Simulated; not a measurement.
# N4As4Ca11C, LDA: a self-consistent calculation at fixed positions

Program: an electronic-structure code (development build), plane waves with its own PAW datasets. The cell is a crystal's, with a point defect. It was generated, and needn't be a real material.

## Input

Lengths are in Å, energies in eV and positions fractional. Keys for the starting density, mixing and convergence are left out.

```yaml
crystal:
  lattice:
    - [4.711343, 4.726749, -4.715569]
    - [-4.617076, 4.606242, 4.689329]
    - [4.748243, 0.034013, 4.786483]
  atoms:
    - { symbol: "N", position: [0.251869, 0.268685, 0.496151] }
    - { symbol: "N", position: [0.749907, 0.768096, 0.48269] }
    - { symbol: "N", position: [0.516037, 0.00412, 0.016642] }
    - { symbol: "N", position: [0.976303, 0.463714, 0.031679] }
    - { symbol: As, position: [0.001965, 0.975789, 0.98367] }
    - { symbol: As, position: [0.492409, 0.503941, 0.000857] }
    - { symbol: As, position: [0.743269, 0.272334, 0.455221] }
    - { symbol: As, position: [0.239186, 0.771925, 0.493497] }
    - { symbol: Ca, position: [0.386406, 0.11757, 0.740021] }
    - { symbol: Ca, position: [0.887651, 0.618836, 0.743328] }
    - { symbol: C, position: [0.124165, 0.357917, 0.261836] }
    - { symbol: Ca, position: [0.642805, 0.871772, 0.232452] }
    - { symbol: Ca, position: [0.975265, 0.988655, 0.51262] }
    - { symbol: Ca, position: [0.51711, 0.505192, 0.49909] }
    - { symbol: Ca, position: [0.768571, 0.251539, 0.021291] }
    - { symbol: Ca, position: [0.248182, 0.745014, 0.013928] }
    - { symbol: Ca, position: [0.374469, 0.099386, 0.237014] }
    - { symbol: Ca, position: [0.882784, 0.630058, 0.245621] }
    - { symbol: Ca, position: [0.152499, 0.411155, 0.747506] }
    - { symbol: Ca, position: [0.638088, 0.880483, 0.756136] }
kpoints:
  mp_grid: { grid: [3, 3, 3], shift: [0.5, 0.5, 0.5] }
magnetization:
  spin_polarized: false
scf:
  occupations: { method: fermi_dirac, width: 0.0614 }
  lower_state_search: "off"
hamiltonian:
  pseudopotentials: { kind: paw }
  xc: lda
basis:
  ecutwfc: 420
```

## Result

- Free energy: -40344.3145 eV per cell, -2017.2157 eV per atom (its zero depends on the PAW datasets)
- Energy extrapolated to zero smearing: -40344.3082 eV per cell
- Valence electrons: 194
- k-points at the start of the run: 14
- Spin: not polarised

Electrons near each atom are the smooth valence density's integral over a sphere (radii in Å: N 1.02, As 1.40, Ca 1.40, C 1.06). The spheres may overlap, only waves up to 11 Å⁻¹ are summed, and the values aren't ionic charges.

| Atom | Electrons |
|---|---|
| N 1 | 4.61 |
| N 2 | 4.88 |
| N 3 | 4.83 |
| N 4 | 4.77 |
| As 5 | 13.99 |
| As 6 | 13.95 |
| As 7 | 13.98 |
| As 8 | 14.01 |
| Ca 9 | 8.53 |
| Ca 10 | 8.55 |
| C 11 | 2.90 |
| Ca 12 | 8.78 |
| Ca 13 | 8.73 |
| Ca 14 | 8.63 |
| Ca 15 | 8.95 |
| Ca 16 | 8.55 |
| Ca 17 | 8.65 |
| Ca 18 | 8.67 |
| Ca 19 | 8.55 |
| Ca 20 | 8.60 |

Long-wave Fourier components of the smooth valence density, as its integral over the cell times exp(-iG·r), in electrons:

| h k l | d, Å | Re | Im |
|---|---|---|---|
| 1 0 0 | 7.695 | -1.86 | 6.23 |
| 0 1 0 | 7.563 | 3.54 | 8.42 |
| 0 0 1 | 6.742 | 1.30 | -1.42 |
| 1 -1 0 | 6.622 | -1.83 | -8.55 |
| 1 0 1 | 5.080 | 7.38 | 3.06 |
| 0 1 1 | 5.066 | 0.48 | -1.56 |
| 1 0 -1 | 5.061 | -8.50 | -3.66 |
| 0 1 -1 | 5.000 | 1.50 | 3.03 |
| 1 -1 -1 | 4.744 | 6.46 | -1.38 |
| 1 -1 1 | 4.705 | -3.14 | 11.4 |
| 1 1 0 | 4.666 | 7.52 | 3.96 |
| 2 -1 0 | 4.019 | -5.68 | -3.05 |
| 1 -2 0 | 3.963 | 1.68 | -5.84 |
| 1 1 1 | 3.855 | -4.99 | -4.68 |

This state isn't known to be the ground state.
